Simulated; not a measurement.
# Ga15N16, PBEsol: a self-consistent calculation at fixed positions

Program: an electronic-structure code (development build), plane waves with its own PAW datasets. The cell is a crystal's, with a point defect. It was generated, and needn't be a real material. It carries a charge of -1 e.

## Input

Lengths are in Å, energies in eV and positions fractional. Keys for the starting density, mixing and convergence are left out.

```yaml
crystal:
  lattice:
    - [6.36884422, 0.0, 0.0]
    - [-3.18442211, 5.51558088, 0.0]
    - [0.0, 0.0, 10.28568341]
  atoms:
    - { symbol: Ga, position: [0.166666667, 0.833333333, 0.5] }
    - { symbol: Ga, position: [0.166666667, 0.333333333, 0.0] }
    - { symbol: Ga, position: [0.166666667, 0.333333333, 0.5] }
    - { symbol: Ga, position: [0.666666667, 0.833333333, 0.0] }
    - { symbol: Ga, position: [0.666666667, 0.833333333, 0.5] }
    - { symbol: Ga, position: [0.666666667, 0.333333333, 0.0] }
    - { symbol: Ga, position: [0.666666667, 0.333333333, 0.5] }
    - { symbol: Ga, position: [0.333333333, 0.666666667, 0.25] }
    - { symbol: Ga, position: [0.333333333, 0.666666667, 0.75] }
    - { symbol: Ga, position: [0.333333333, 0.166666667, 0.25] }
    - { symbol: Ga, position: [0.333333333, 0.166666667, 0.75] }
    - { symbol: Ga, position: [0.833333333, 0.666666667, 0.25] }
    - { symbol: Ga, position: [0.833333333, 0.666666667, 0.75] }
    - { symbol: Ga, position: [0.833333333, 0.166666667, 0.25] }
    - { symbol: Ga, position: [0.833333333, 0.166666667, 0.75] }
    - { symbol: "N", position: [0.166666667, 0.833333333, 0.190847281], spin: 0.5 }
    - { symbol: "N", position: [0.166666667, 0.833333333, 0.6895] }
    - { symbol: "N", position: [0.166666667, 0.333333333, 0.1895] }
    - { symbol: "N", position: [0.166666667, 0.333333333, 0.6895] }
    - { symbol: "N", position: [0.666666667, 0.833333333, 0.1895] }
    - { symbol: "N", position: [0.666666667, 0.833333333, 0.6895] }
    - { symbol: "N", position: [0.666666667, 0.333333333, 0.1895] }
    - { symbol: "N", position: [0.666666667, 0.333333333, 0.6895] }
    - { symbol: "N", position: [0.333333333, 0.666666667, 0.4395] }
    - { symbol: "N", position: [0.334523255, 0.665476745, 0.939068059], spin: 0.5 }
    - { symbol: "N", position: [0.333333333, 0.166666667, 0.4395] }
    - { symbol: "N", position: [0.334523255, 0.169046509, 0.939068059], spin: 0.5 }
    - { symbol: "N", position: [0.833333333, 0.666666667, 0.4395] }
    - { symbol: "N", position: [0.830953491, 0.665476745, 0.939068059], spin: 0.5 }
    - { symbol: "N", position: [0.833333333, 0.166666667, 0.4395] }
    - { symbol: "N", position: [0.833333333, 0.166666667, 0.9395] }
kpoints:
  mp_grid: { grid: [3, 3, 2], shift: [0.0, 0.0, 0.5] }
magnetization:
  spin_polarized: true
scf:
  occupations: { method: gaussian, width: 0.01 }
hamiltonian:
  pseudopotentials: { kind: paw }
  xc: pbesol
basis:
  ecutwfc: 420
total_charge: -1
```

## Result

- Free energy: -62205.3947 eV per cell, -2006.6256 eV per atom (its zero depends on the PAW datasets)
- Energy extrapolated to zero smearing: -62205.3947 eV per cell
- Valence electrons: 276
- k-points at the start of the run: 4
- Spin: collinear

Electrons near each atom are the smooth valence density's integral over a sphere (radii in Å: Ga 1.40, N 1.02). The spheres may overlap, only waves up to 11 Å⁻¹ are summed, and the values aren't ionic charges. The spin moments are the program's own, from other spheres that don't overlap.

| Atom | Electrons | Spin moment, μB |
|---|---|---|
| Ga 1 | 13.06 | 0.00 |
| Ga 2 | 13.04 | 0.00 |
| Ga 3 | 13.07 | 0.00 |
| Ga 4 | 13.04 | 0.00 |
| Ga 5 | 13.07 | 0.00 |
| Ga 6 | 13.04 | 0.00 |
| Ga 7 | 13.07 | 0.00 |
| Ga 8 | 13.05 | 0.00 |
| Ga 9 | 13.04 | 0.00 |
| Ga 10 | 13.05 | 0.00 |
| Ga 11 | 13.04 | 0.00 |
| Ga 12 | 13.05 | 0.00 |
| Ga 13 | 13.04 | 0.00 |
| Ga 14 | 13.06 | 0.00 |
| Ga 15 | 13.05 | 0.00 |
| N 16 | 4.82 | 0.27 |
| N 17 | 5.00 | 0.01 |
| N 18 | 5.01 | 0.00 |
| N 19 | 5.00 | 0.01 |
| N 20 | 5.01 | 0.00 |
| N 21 | 5.00 | 0.01 |
| N 22 | 5.01 | 0.00 |
| N 23 | 5.00 | 0.01 |
| N 24 | 5.01 | 0.02 |
| N 25 | 4.79 | 0.40 |
| N 26 | 5.01 | 0.02 |
| N 27 | 4.79 | 0.40 |
| N 28 | 5.01 | 0.02 |
| N 29 | 4.79 | 0.40 |
| N 30 | 5.01 | 0.00 |
| N 31 | 5.00 | 0.00 |

Long-wave Fourier components of the smooth valence density, as the integral over the cell of the density times exp(-iG·r), in electrons:

| h k l | d, Å | Re | Im |
|---|---|---|---|
| 0 0 1 | 10.286 | -12.4 | 0.00 |
| 0 1 0 | 5.516 | -5.74 | -9.78 |
| 1 0 0 | 5.516 | -5.74 | 9.78 |
| 1 -1 0 | 5.516 | 5.74 | 9.78 |
| 0 0 2 | 5.143 | -11.2 | 0.08 |
| 0 1 1 | 4.861 | -5.51 | -9.60 |
| 0 1 -1 | 4.861 | -5.62 | -9.44 |
| 1 0 1 | 4.861 | -5.62 | 9.44 |
| 1 0 -1 | 4.861 | -5.51 | 9.60 |
| 1 -1 1 | 4.861 | 5.51 | 9.60 |
| 1 -1 -1 | 4.861 | 5.62 | 9.44 |
| 0 1 2 | 3.761 | -5.05 | -8.82 |
| 0 1 -2 | 3.761 | -5.07 | -8.67 |
| 1 0 2 | 3.761 | -5.07 | 8.67 |

This state isn't known to be the ground state.
